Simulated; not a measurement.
# Os2Se2Pd, a composed functional: a self-consistent calculation at fixed positions

Program: an electronic-structure code (development build), plane waves with its own PAW datasets. The cell is a known structure type with other elements put in, at an estimated volume. It was generated, and needn't be a real material.

## Input

Lengths are in Å, energies in eV and positions fractional. Keys for the starting density, mixing and convergence are left out.

```yaml
crystal:
  lattice:
    - [0.0, 3.720271, 0.0]
    - [3.720271, 0.0, 0.0]
    - [1.860136, 1.860136, -6.452255]
  atoms:
    - { symbol: Os, position: [0.75, 0.25, 0.5], spin: 1.4 }
    - { symbol: Os, position: [0.25, 0.75, 0.5], spin: -1.4 }
    - { symbol: Se, position: [0.36, 0.36, 0.28] }
    - { symbol: Se, position: [0.64, 0.64, 0.72] }
    - { symbol: Pd, position: [0.0, 0.0, 0.0], spin: 0.7 }
  symmetry: { detect: false, time_reversal: true }
kpoints:
  mp_grid: { grid: [3, 3, 2], shift: [0, 0, 0] }
magnetization:
  spin_polarized: true
scf:
  occupations: { method: fermi_dirac }
hamiltonian:
  pseudopotentials: { kind: paw }
  xc:
    exchange: pbe
    correlation: pbe
    exx: { coeff: 0.452, omega: 0.152 }
basis:
  ecutwfc: 420
```

## Result

The hybrid ran on the mesh above. Its free energy and density were then corrected to a 5×5×3 mesh, by adding the change that a PBE run showed between the two meshes.

- Free energy: -40692.0319 eV per cell, -8138.4064 eV per atom (its zero depends on the PAW datasets)
- Valence electrons: 82
- k-points at the start of the run: 10
- Spin: collinear, with every site's spin moment under 0.01 μB

Electrons near each atom are the smooth valence density's integral over a sphere (radii in Å: Os 1.40, Se 1.40, Pd 1.40). The spheres may overlap, only waves up to 11 Å⁻¹ are summed, and the values aren't ionic charges.

| Atom | Electrons |
|---|---|
| Os 1 | 15.62 |
| Os 2 | 15.62 |
| Se 3 | 15.80 |
| Se 4 | 15.80 |
| Pd 5 | 17.08 |

Long-wave Fourier components of the smooth valence density, as its integral over the cell times exp(-iG·r), in electrons:

| h k l | d, Å | Re | Im |
|---|---|---|---|
| 0 0 1 | 6.452 | -17.1 | 0.00 |
| 0 1 1 | 3.575 | -1.95 | 0.00 |
| 1 0 1 | 3.575 | -1.95 | 0.00 |
| 0 1 0 | 3.575 | -1.96 | 0.00 |
| 1 0 0 | 3.575 | -1.96 | 0.00 |
| 0 0 2 | 3.226 | 11.1 | 0.00 |
| 0 1 2 | 2.814 | 29.3 | 0.00 |
| 1 0 2 | 2.814 | 29.3 | 0.00 |
| 0 1 -1 | 2.814 | 29.3 | 0.00 |
| 1 0 -1 | 2.814 | 29.3 | 0.00 |
| 1 -1 0 | 2.631 | 14.7 | 0.00 |
| 1 1 1 | 2.631 | 14.6 | 0.00 |
| 1 1 2 | 2.436 | 20.5 | 0.00 |
| 1 -1 1 | 2.436 | 20.5 | 0.00 |

This state isn't known to be the ground state.
